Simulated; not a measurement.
# CH4, a composed functional: a self-consistent calculation at fixed positions

Program: an electronic-structure code (development build), plane waves with its own PAW datasets. The system is an isolated atom, molecule or cluster in a periodic box.

## Input

Lengths are in Å, energies in eV and positions fractional. Keys for the starting density, mixing and convergence are left out.

```yaml
crystal:
  lattice:
    - [11.928546, 0.0, 0.0]
    - [0.0, 11.848805, 0.0]
    - [0.0, 0.0, 11.766447]
  atoms:
    - { symbol: C, position: [0.502642862, 0.483250287, 0.491895931] }
    - { symbol: H, position: [0.427290581, 0.459848906, 0.454748767] }
    - { symbol: H, position: [0.572709419, 0.482992672, 0.433177115] }
    - { symbol: H, position: [0.524209124, 0.430166216, 0.566822885] }
    - { symbol: H, position: [0.49636454, 0.569833784, 0.52986714] }
kpoints:
  mp_grid: { grid: [1, 1, 1], shift: [0.0, 0.0, 0.0] }
magnetization:
  spin_polarized: false
scf:
  occupations: { method: fermi_dirac }
  lower_state_search: "off"
hamiltonian:
  pseudopotentials: { kind: paw }
  xc:
    exchange: { pbe: { weight: 1.0, kappa: 1.073, mu: 0.1157 } }
    correlation: lda
basis:
  ecutwfc: 420
```

## Result

- Free energy: -316.7408 eV per cell, -63.3482 eV per atom (its zero depends on the PAW datasets)
- Energy extrapolated to zero smearing: -316.7408 eV per cell
- Valence electrons: 8
- k-points at the start of the run: 1
- Spin: not polarised

Electrons near each atom are the smooth valence density's integral over a sphere (radii in Å: C 1.06, H 0.66). The spheres may overlap, only waves up to 11 Å⁻¹ are summed, and the values aren't ionic charges.

| Atom | Electrons |
|---|---|
| C 1 | 4.60 |
| H 2 | 0.94 |
| H 3 | 0.88 |
| H 4 | 0.85 |
| H 5 | 0.84 |

Long-wave Fourier components of the smooth valence density, as its integral over the cell times exp(-iG·r), in electrons:

| h k l | d, Å | Re | Im |
|---|---|---|---|
| 1 0 0 | 11.928 | -7.55 | 0.19 |
| 0 1 0 | 11.849 | -7.51 | -0.75 |
| 0 0 1 | 11.766 | -7.53 | -0.29 |
| 1 1 0 | 8.406 | 7.11 | 0.51 |
| 1 -1 0 | 8.406 | 7.07 | -0.87 |
| 1 0 1 | 8.377 | 7.12 | 0.07 |
| 1 0 -1 | 8.377 | 7.11 | -0.38 |
| 0 1 1 | 8.349 | 7.04 | 1.00 |
| 0 1 -1 | 8.349 | 7.11 | 0.37 |
| 1 1 1 | 6.840 | -6.68 | -0.71 |
| 1 1 -1 | 6.840 | -6.72 | -0.26 |
| 1 -1 1 | 6.840 | -6.71 | 0.49 |
| 1 -1 -1 | 6.840 | -6.63 | 1.07 |
| 2 0 0 | 5.964 | 6.37 | -0.34 |

This state isn't known to be the ground state.
